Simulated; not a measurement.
# Sr2TiO4, r2SCAN +U: a self-consistent calculation at fixed positions

Program: an electronic-structure code (development build), plane waves with its own PAW datasets. The cell matches entry 1517788 of the Crystallography Open Database, at 1.028 times its volume per atom.

## Input

Lengths are in Å, energies in eV and positions fractional. Keys for the starting density, mixing and convergence are left out.

```yaml
crystal:
  lattice:
    - [-1.96011225, 1.96011225, 6.35875756]
    - [1.96011225, -1.96011225, 6.35875756]
    - [1.96011225, 1.96011225, -6.35875756]
  atoms:
    - { symbol: Sr, position: [0.355, 0.355, 0.0] }
    - { symbol: Sr, position: [0.645, 0.645, 0.0] }
    - { symbol: Ti, position: [0.0, 0.0, 0.0] }
    - { symbol: O, position: [0.5, 0.0, 0.5] }
    - { symbol: O, position: [0.0, 0.5, 0.5] }
    - { symbol: O, position: [0.152, 0.152, 0.0] }
    - { symbol: O, position: [0.848, 0.848, 0.0] }
kpoints:
  mp_grid: { grid: [5, 5, 6], shift: [0.0, 0.0, 0.0] }
magnetization:
  spin_polarized: true
scf:
  occupations: { method: fermi_dirac }
hamiltonian:
  pseudopotentials: { kind: paw }
  xc: r2scan
  hubbard: { projectors: atomic, sites: [{ species: Ti, l: d, u_eff: 3.0 }] }
basis:
  ecutwfc: 500
```

## Result

- Free energy: -11898.4811 eV per cell, -1699.7830 eV per atom (its zero depends on the PAW datasets)
- Energy extrapolated to zero smearing: -11898.4811 eV per cell
- Valence electrons: 56
- k-points at the start of the run: 48
- Spin: collinear, with every site's spin moment under 0.01 μB

Electrons near each atom are the smooth valence density's integral over a sphere (radii in Å: Sr 1.40, Ti 1.40, O 0.95). The spheres may overlap, only waves up to 11 Å⁻¹ are summed, and the values aren't ionic charges.

| Atom | Electrons |
|---|---|
| Sr 1 | 8.05 |
| Sr 2 | 8.05 |
| Ti 3 | 12.04 |
| O 4 | 5.80 |
| O 5 | 5.80 |
| O 6 | 5.70 |
| O 7 | 5.70 |

Eigenvalues of the Hubbard occupation matrices (spin up; spin down):

- Ti 3 3d: 0.28 0.30 0.30 0.48 0.51; 0.28 0.30 0.30 0.48 0.51

Long-wave Fourier components of the smooth valence density, as its integral over the cell times exp(-iG·r), in electrons:

| h k l | d, Å | Re | Im |
|---|---|---|---|
| 1 1 -1 | 6.359 | 14.0 | 0.00 |
| 0 1 0 | 3.746 | 7.05 | 0.00 |
| 0 1 -1 | 3.746 | 7.05 | 0.00 |
| 1 0 0 | 3.746 | 7.05 | 0.00 |
| 1 0 -1 | 3.746 | 7.05 | 0.00 |
| 2 2 -2 | 3.179 | 0.67 | 0.00 |
| 1 2 -2 | 2.878 | 6.37 | 0.00 |
| 1 2 -1 | 2.878 | 6.37 | 0.00 |
| 2 1 -2 | 2.878 | 6.37 | 0.00 |
| 2 1 -1 | 2.878 | 6.37 | 0.00 |
| 0 0 1 | 2.772 | 15.2 | 0.00 |
| 1 -1 0 | 2.772 | 15.2 | 0.00 |
| 2 0 -1 | 2.541 | -6.51 | 0.00 |
| 0 2 -1 | 2.541 | -6.51 | 0.00 |

This state isn't known to be the ground state.
